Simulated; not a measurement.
# In2Fe2, PBE: a self-consistent calculation at fixed positions

Program: an electronic-structure code (development build), plane waves with its own PAW datasets. The cell is a known structure type with other elements put in, at an estimated volume. It was generated, and needn't be a real material.

## Input

Lengths are in Å, energies in eV and positions fractional. Keys for the starting density, mixing and convergence are left out.

```yaml
crystal:
  lattice:
    - [3.63711134, 0.0, 0.0]
    - [-1.81855567, 3.14983319, 0.0]
    - [0.0, 0.0, 5.86076278]
  atoms:
    - { symbol: In, position: [0.33333, 0.66667, 0.0] }
    - { symbol: In, position: [0.66666, 0.33333, 0.5] }
    - { symbol: Fe, position: [0.33333, 0.66667, 0.385], spin: 4, spin_axis: [1.0, 0.0, 0.0] }
    - { symbol: Fe, position: [0.66666, 0.33333, 0.885], spin: 4, spin_axis: [1.0, 0.0, 0.0] }
kpoints:
  mp_grid: { grid: [6, 6, 3], shift: [0.0, 0.0, 0.0] }
magnetization:
  noncollinear: true
  spin_orbit: false
  spin_spiral: { q: [0.0, 0.0, 0.0] }
scf:
  occupations: { method: cold, width: 0.0612 }
hamiltonian:
  pseudopotentials: { kind: paw }
  xc: pbe
basis:
  ecutwfc: 420
```

## Result

- Free energy: -20146.8862 eV per cell, -5036.7216 eV per atom (its zero depends on the PAW datasets)
- Energy extrapolated to zero smearing: -20146.8865 eV per cell
- Valence electrons: 58
- k-points at the start of the run: 14
- Spin: spinor wavefunctions

Electrons near each atom are the smooth valence density's integral over a sphere (radii in Å: In 1.40, Fe 1.40). The spheres may overlap, only waves up to 11 Å⁻¹ are summed, and the values aren't ionic charges. The spin moments are the program's own, under a smooth weight round each atom that overlaps its neighbours', so an atom can show some of a neighbour's spin and they needn't add up to the total. Each is in the spiral's frame at its atom.

| Atom | Electrons | Spin moment (x, y, z), μB |
|---|---|---|
| In 1 | 12.31 | 0.08, 0.00, 0.00 |
| In 2 | 12.31 | 0.08, 0.00, 0.00 |
| Fe 3 | 16.40 | 1.77, 0.00, 0.00 |
| Fe 4 | 16.40 | 1.77, 0.00, 0.00 |

Long-wave Fourier components of the smooth valence density, as its integral over the cell times exp(-iG·r), in electrons:

| h k l | d, Å | Re | Im |
|---|---|---|---|
| 1 0 0 | 3.150 | -19.6 | 0.00 |
| 1 -1 0 | 3.150 | -19.6 | 0.00 |
| 0 1 0 | 3.150 | -19.6 | 0.00 |
| 0 0 2 | 2.930 | 17.6 | 22.5 |
| 1 0 1 | 2.775 | -12.5 | 2.10 |
| 1 0 -1 | 2.775 | 12.5 | 2.10 |
| 1 -1 1 | 2.775 | 12.5 | -2.10 |
| 1 -1 -1 | 2.775 | -12.5 | -2.10 |
| 0 1 1 | 2.775 | 12.5 | -2.10 |
| 0 1 -1 | 2.775 | -12.5 | -2.10 |
| 0 1 2 | 2.146 | -6.35 | -8.97 |
| 0 1 -2 | 2.146 | -6.35 | 8.97 |
| 1 0 2 | 2.146 | -6.35 | -8.97 |
| 1 0 -2 | 2.146 | -6.35 | 8.97 |

This state isn't known to be the ground state.
